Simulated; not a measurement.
# F4, a composed functional: a self-consistent calculation at fixed positions

Program: an electronic-structure code (development build), plane waves with its own PAW datasets. The cell is strained, with displaced atoms. It was generated, and needn't be a real material.

## Input

Lengths are in Å, energies in eV and positions fractional. Keys for the starting density, mixing and convergence are left out.

```yaml
crystal:
  lattice:
    - [2.736518, 1.693353, 0.022833]
    - [2.689281, -1.614145, 0.061734]
    - [1.404595, 0.106503, -6.97675]
  atoms:
    - { symbol: F, position: [0.616712, 0.952412, 0.906625] }
    - { symbol: F, position: [0.018833, 0.423723, 0.598138] }
    - { symbol: F, position: [0.392227, 0.017667, 0.108363] }
    - { symbol: F, position: [0.995548, 0.609823, 0.400275] }
kpoints:
  mp_grid: { grid: [6, 6, 3], shift: [0.5, 0.5, 0.5] }
magnetization:
  spin_polarized: false
scf:
  occupations: { method: cold, width: 0.13 }
  lower_state_search: "off"
hamiltonian:
  pseudopotentials: { kind: paw }
  xc:
    exchange: { pbe: { weight: 1.0, kappa: 0.661, mu: 0.2055 } }
    correlation: pbe
basis:
  ecutwfc: 420
```

## Result

- Free energy: -3214.0731 eV per cell, -803.5183 eV per atom (its zero depends on the PAW datasets)
- Energy extrapolated to zero smearing: -3214.0731 eV per cell
- Valence electrons: 28
- k-points at the start of the run: 54
- Spin: not polarised

Electrons near each atom are the smooth valence density's integral over a sphere (radii in Å: F 0.96). The spheres may overlap, only waves up to 11 Å⁻¹ are summed, and the values aren't ionic charges.

| Atom | Electrons |
|---|---|
| F 1 | 6.48 |
| F 2 | 6.54 |
| F 3 | 6.49 |
| F 4 | 6.54 |

Long-wave Fourier components of the smooth valence density, as its integral over the cell times exp(-iG·r), in electrons:

| h k l | d, Å | Re | Im |
|---|---|---|---|
| 0 0 1 | 6.996 | -0.09 | -0.56 |
| 0 0 2 | 3.498 | 6.96 | -0.28 |
| 1 0 0 | 2.840 | 2.32 | -0.24 |
| 0 1 0 | 2.780 | 1.41 | 1.79 |
| 1 0 1 | 2.747 | -17.4 | 1.04 |
| 1 1 0 | 2.667 | -16.9 | 0.71 |
| 1 1 1 | 2.658 | -0.07 | -1.57 |
| 0 1 1 | 2.652 | 16.1 | -0.66 |
| 1 0 -1 | 2.530 | -10.1 | 0.36 |
| 0 1 -1 | 2.521 | 11.7 | 0.82 |
| 1 1 -1 | 2.354 | -0.02 | -1.01 |
| 1 0 2 | 2.344 | -5.16 | 0.83 |
| 1 1 2 | 2.335 | -12.8 | 1.10 |
| 0 0 3 | 2.332 | -0.26 | 0.48 |

This state isn't known to be the ground state.
